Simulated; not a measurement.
# WOCl4, PBE: a self-consistent calculation at fixed positions

Program: an electronic-structure code (development build), plane waves with its own PAW datasets. The cell is disordered. It was generated, and needn't be a real material.

## Input

Lengths are in Å, energies in eV and positions fractional. Keys for the starting density, mixing and convergence are left out.

```yaml
crystal:
  lattice:
    - [5.412099, 1.309015, -0.209045]
    - [0.650446, 5.753468, 0.086407]
    - [-0.365191, -0.175029, 5.00535]
  atoms:
    - { symbol: W, position: [0.15856, 0.654744, 0.254855] }
    - { symbol: O, position: [0.03013, 0.369274, 0.682293] }
    - { symbol: Cl, position: [0.359011, 0.082956, 0.040739] }
    - { symbol: Cl, position: [0.605163, 0.277959, 0.684427] }
    - { symbol: Cl, position: [0.627386, 0.761402, 0.648921] }
    - { symbol: Cl, position: [0.854356, 0.254126, 0.215947] }
kpoints:
  mp_grid: { grid: [4, 4, 4], shift: [0.5, 0.0, 0.5] }
magnetization:
  spin_polarized: false
scf:
  occupations: { method: fermi_dirac }
  lower_state_search: "off"
hamiltonian:
  pseudopotentials: { kind: paw }
  xc: pbe
basis:
  ecutwfc: 420
```

## Result

- Free energy: -15256.8069 eV per cell, -2542.8011 eV per atom (its zero depends on the PAW datasets)
- Energy extrapolated to zero smearing: -15256.5501 eV per cell
- Valence electrons: 48
- k-points at the start of the run: 32
- Spin: not polarised

Electrons near each atom are the smooth valence density's integral over a sphere (radii in Å: W 1.40, O 0.95, Cl 1.28). The spheres may overlap, only waves up to 11 Å⁻¹ are summed, and the values aren't ionic charges.

| Atom | Electrons |
|---|---|
| W 1 | 11.49 |
| O 2 | 5.17 |
| Cl 3 | 5.96 |
| Cl 4 | 5.93 |
| Cl 5 | 5.95 |
| Cl 6 | 5.96 |

Long-wave Fourier components of the smooth valence density, as the integral over the cell of the density times exp(-iG·r), in electrons:

| h k l | d, Å | Re | Im |
|---|---|---|---|
| 0 1 0 | 5.441 | -5.71 | -3.43 |
| 1 0 0 | 5.202 | 2.74 | -2.54 |
| 0 0 1 | 4.987 | -1.60 | -2.88 |
| 1 1 0 | 4.631 | -1.37 | 1.13 |
| 1 0 -1 | 3.824 | 8.08 | 3.10 |
| 0 1 1 | 3.700 | 11.2 | -2.18 |
| 0 1 -1 | 3.654 | -0.72 | -3.15 |
| 1 1 -1 | 3.558 | -7.83 | 8.00 |
| 1 0 1 | 3.412 | -9.26 | -11.5 |
| 1 1 1 | 3.251 | 5.77 | -8.67 |
| 1 -1 0 | 3.247 | -13.1 | 2.10 |
| 1 2 0 | 2.842 | -7.77 | -4.49 |
| 1 -1 -1 | 2.825 | 0.78 | -12.1 |
| 2 1 0 | 2.738 | 6.51 | 2.41 |

This state isn't known to be the ground state.
